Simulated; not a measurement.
# CsHgCl3, a composed functional: a self-consistent calculation at fixed positions

Program: an electronic-structure code (development build), plane waves with its own PAW datasets. The cell is a known structure type with other elements put in, at an estimated volume, with no exact symmetry. It was generated, and needn't be a real material.

## Input

Lengths are in Å, energies in eV and positions fractional. Keys for the starting density, mixing and convergence are left out.

```yaml
crystal:
  lattice:
    - [5.45159129, 0.06871321, 0.01323193]
    - [0.06871321, 5.49220919, 0.00589752]
    - [0.01323193, 0.00589752, 5.38539516]
  atoms:
    - { symbol: Cs, position: [0.01554, 0.96656, 0.945271] }
    - { symbol: Hg, position: [0.508615, 0.518319, 0.521823] }
    - { symbol: Cl, position: [0.009624, 0.492238, 0.5051] }
    - { symbol: Cl, position: [0.508521, 0.983678, 0.476183] }
    - { symbol: Cl, position: [0.511873, 0.527832, 0.983931] }
kpoints:
  mp_grid: { grid: [4, 4, 4], shift: [0.0, 0.0, 0.0] }
magnetization:
  spin_polarized: false
scf:
  occupations: { method: tetrahedron }
  lower_state_search: "off"
hamiltonian:
  pseudopotentials: { kind: paw }
  xc: { exchange: slater, correlation: pbe }
basis:
  ecutwfc: 420
```

## Result

- Free energy: -21952.5649 eV per cell, -4390.5130 eV per atom (its zero depends on the PAW datasets)
- Valence electrons: 50
- k-points at the start of the run: 36
- Spin: not polarised

Electrons near each atom are the smooth valence density's integral over a sphere (radii in Å: Cs 1.40, Hg 1.40, Cl 1.28). The spheres may overlap, only waves up to 11 Å⁻¹ are summed, and the values aren't ionic charges.

| Atom | Electrons |
|---|---|
| Cs 1 | 6.64 |
| Hg 2 | 18.41 |
| Cl 3 | 6.08 |
| Cl 4 | 6.09 |
| Cl 5 | 6.11 |

Long-wave Fourier components of the smooth valence density, as its integral over the cell times exp(-iG·r), in electrons:

| h k l | d, Å | Re | Im |
|---|---|---|---|
| 0 1 0 | 5.491 | -16.5 | 4.57 |
| 1 0 0 | 5.450 | -16.5 | 0.70 |
| 0 0 1 | 5.385 | -16.6 | 4.29 |
| 1 1 0 | 3.918 | 14.2 | -3.32 |
| 0 1 1 | 3.849 | 13.5 | -2.08 |
| 0 1 -1 | 3.841 | 14.6 | 1.58 |
| 1 0 1 | 3.840 | 14.0 | -0.97 |
| 1 0 -1 | 3.821 | 13.9 | -0.65 |
| 1 -1 0 | 3.821 | 14.2 | 1.24 |
| 1 1 1 | 3.176 | 1.70 | 5.43 |
| 1 1 -1 | 3.161 | 1.16 | -1.91 |
| 1 -1 1 | 3.119 | 1.26 | 1.28 |
| 1 -1 -1 | 3.113 | 0.73 | -5.86 |
| 0 2 0 | 2.745 | 22.1 | -1.75 |

This state isn't known to be the ground state.
